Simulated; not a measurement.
# NiNC2S2, r2SCAN +U: a self-consistent calculation at fixed positions

Program: an electronic-structure code (development build), plane waves with its own PAW datasets. The cell is a crystal's, with a point defect. It was generated, and needn't be a real material.

## Input

Lengths are in Å, energies in eV and positions fractional. Keys for the starting density, mixing and convergence are left out.

```yaml
crystal:
  lattice:
    - [-0.017906, 3.78656, -0.013783]
    - [5.403813, -1.919274, 0.005646]
    - [1.905311, 0.013209, -6.014126]
  atoms:
    - { symbol: Ni, position: [0.966568, 0.9876, 0.016486] }
    - { symbol: "N", position: [0.138222, 0.262139, 0.168546] }
    - { symbol: C, position: [0.762034, 0.527702, 0.789741] }
    - { symbol: C, position: [0.2587, 0.484167, 0.195338] }
    - { symbol: S, position: [0.633055, 0.233663, 0.762538] }
    - { symbol: S, position: [0.385469, 0.763425, 0.249387] }
kpoints:
  mp_grid: { grid: [5, 4, 3], shift: [0.5, 0.5, 0.5] }
magnetization:
  spin_polarized: true
scf:
  occupations: { method: methfessel_paxton, width: 0.1097 }
hamiltonian:
  pseudopotentials: { kind: paw }
  xc: r2scan
  hubbard:
    projectors: all-electron-ortho-atomic
    sites: [{ species: Ni, l: d, u_eff: 1.08 }]
basis:
  ecutwfc: 500
```

## Result

- Free energy: -8539.6902 eV per cell, -1423.2817 eV per atom (its zero depends on the PAW datasets)
- Energy extrapolated to zero smearing: -8539.6907 eV per cell
- Valence electrons: 43
- k-points at the start of the run: 30
- Spin: collinear
- Total spin moment of the cell: about 1.0 μB

Electrons near each atom are the smooth valence density's integral over a sphere (radii in Å: Ni 1.38, N 1.02, C 1.06, S 1.32). The spheres may overlap, only waves up to 11 Å⁻¹ are summed, and the values aren't ionic charges. The spin moments are the program's own, from other spheres that don't overlap.

| Atom | Electrons | Spin moment, μB |
|---|---|---|
| Ni 1 | 17.28 | 1.25 |
| N 2 | 5.14 | 0.04 |
| C 3 | 3.50 | -0.23 |
| C 4 | 4.51 | -0.01 |
| S 5 | 5.62 | 0.03 |
| S 6 | 5.68 | 0.02 |

Eigenvalues of the Hubbard occupation matrices (spin up; spin down):

- Ni 1 3d: 0.98 0.98 0.99 0.99 0.99; 0.13 0.57 0.98 0.98 0.98

Long-wave Fourier components of the smooth valence density, as its integral over the cell times exp(-iG·r), in electrons:

| h k l | d, Å | Re | Im |
|---|---|---|---|
| 0 0 1 | 6.014 | 21.0 | -5.53 |
| 0 1 0 | 5.142 | 10.1 | -2.81 |
| 0 1 1 | 4.667 | 17.5 | -2.60 |
| 1 -1 0 | 3.566 | 12.8 | 4.89 |
| 1 0 0 | 3.540 | 12.1 | 0.47 |
| 0 1 -1 | 3.430 | 10.2 | 0.40 |
| 1 0 1 | 3.211 | 3.99 | -1.32 |
| 1 -1 -1 | 3.208 | 4.38 | 7.10 |
| 0 1 2 | 3.024 | 14.1 | 0.23 |
| 0 0 2 | 3.007 | 2.76 | -5.62 |
| 1 -1 1 | 2.944 | 23.6 | -0.72 |
| 1 0 -1 | 2.913 | 23.2 | 4.27 |
| 0 2 1 | 2.674 | 14.4 | 3.41 |
| 0 2 0 | 2.571 | 8.99 | 2.02 |

This state isn't known to be the ground state.
